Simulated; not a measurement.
# Bi2P2O8, a composed functional: a self-consistent calculation at fixed positions

Program: an electronic-structure code (development build), plane waves with its own PAW datasets. The cell is strained, with displaced atoms. It was generated, and needn't be a real material.

## Input

Lengths are in Å, energies in eV and positions fractional. Keys for the starting density, mixing and convergence are left out.

```yaml
crystal:
  lattice:
    - [4.889657, -0.036396, -0.02113]
    - [-0.052849, 6.846639, 0.192205]
    - [-0.534107, 0.131031, 4.694796]
  atoms:
    - { symbol: Bi, position: [0.146464, 0.263006, 0.153501] }
    - { symbol: Bi, position: [0.845833, 0.749837, 0.828674] }
    - { symbol: P, position: [0.368726, 0.763223, 0.308919] }
    - { symbol: P, position: [0.610607, 0.257391, 0.704071] }
    - { symbol: O, position: [0.696023, 0.752898, 0.235563] }
    - { symbol: O, position: [0.331131, 0.238802, 0.771296] }
    - { symbol: O, position: [0.607427, 0.251216, 0.379024] }
    - { symbol: O, position: [0.38948, 0.749061, 0.628052] }
    - { symbol: O, position: [0.215294, 0.576528, 0.177828] }
    - { symbol: O, position: [0.795742, 0.081268, 0.847494] }
    - { symbol: O, position: [0.806148, 0.418824, 0.818858] }
    - { symbol: O, position: [0.205897, 0.918133, 0.189057] }
kpoints:
  mp_grid: { grid: [4, 3, 4], shift: [0.0, 0.5, 0.5] }
magnetization:
  spin_polarized: false
scf:
  occupations: { method: cold, width: 0.1788 }
  lower_state_search: "off"
hamiltonian:
  pseudopotentials: { kind: paw }
  xc: { exchange: { pbe: 0.42, rpbe: 0.58 }, correlation: lyp }
basis:
  ecutwfc: 420
```

## Result

- Free energy: -30851.0778 eV per cell, -2570.9232 eV per atom (its zero depends on the PAW datasets)
- Energy extrapolated to zero smearing: -30851.0778 eV per cell
- Valence electrons: 88
- k-points at the start of the run: 24
- Spin: not polarised

Electrons near each atom are the smooth valence density's integral over a sphere (radii in Å: Bi 1.40, P 1.39, O 0.95). The spheres may overlap, only waves up to 11 Å⁻¹ are summed, and the values aren't ionic charges.

| Atom | Electrons |
|---|---|
| Bi 1 | 12.67 |
| Bi 2 | 12.64 |
| P 3 | 10.00 |
| P 4 | 10.14 |
| O 5 | 5.81 |
| O 6 | 6.05 |
| O 7 | 5.90 |
| O 8 | 5.95 |
| O 9 | 5.91 |
| O 10 | 5.90 |
| O 11 | 5.97 |
| O 12 | 6.10 |

Long-wave Fourier components of the smooth valence density, as its integral over the cell times exp(-iG·r), in electrons:

| h k l | d, Å | Re | Im |
|---|---|---|---|
| 0 1 0 | 6.838 | -0.53 | -0.07 |
| 1 0 0 | 4.856 | 1.85 | 0.19 |
| 0 0 1 | 4.687 | 12.7 | 0.23 |
| 1 -1 0 | 3.976 | 5.04 | 0.08 |
| 0 1 1 | 3.969 | -0.40 | -1.45 |
| 1 1 0 | 3.943 | -6.47 | 0.79 |
| 0 1 -1 | 3.771 | 0.39 | -1.80 |
| 1 0 -1 | 3.588 | 33.0 | 0.72 |
| 0 2 0 | 3.419 | -30.3 | 1.55 |
| 1 -1 -1 | 3.243 | 0.64 | 1.96 |
| 1 0 1 | 3.191 | -4.06 | -0.29 |
| 1 1 -1 | 3.116 | -3.01 | 1.10 |
| 1 1 1 | 2.928 | -13.6 | -0.22 |
| 1 -1 1 | 2.857 | 14.7 | 2.11 |

This state isn't known to be the ground state.
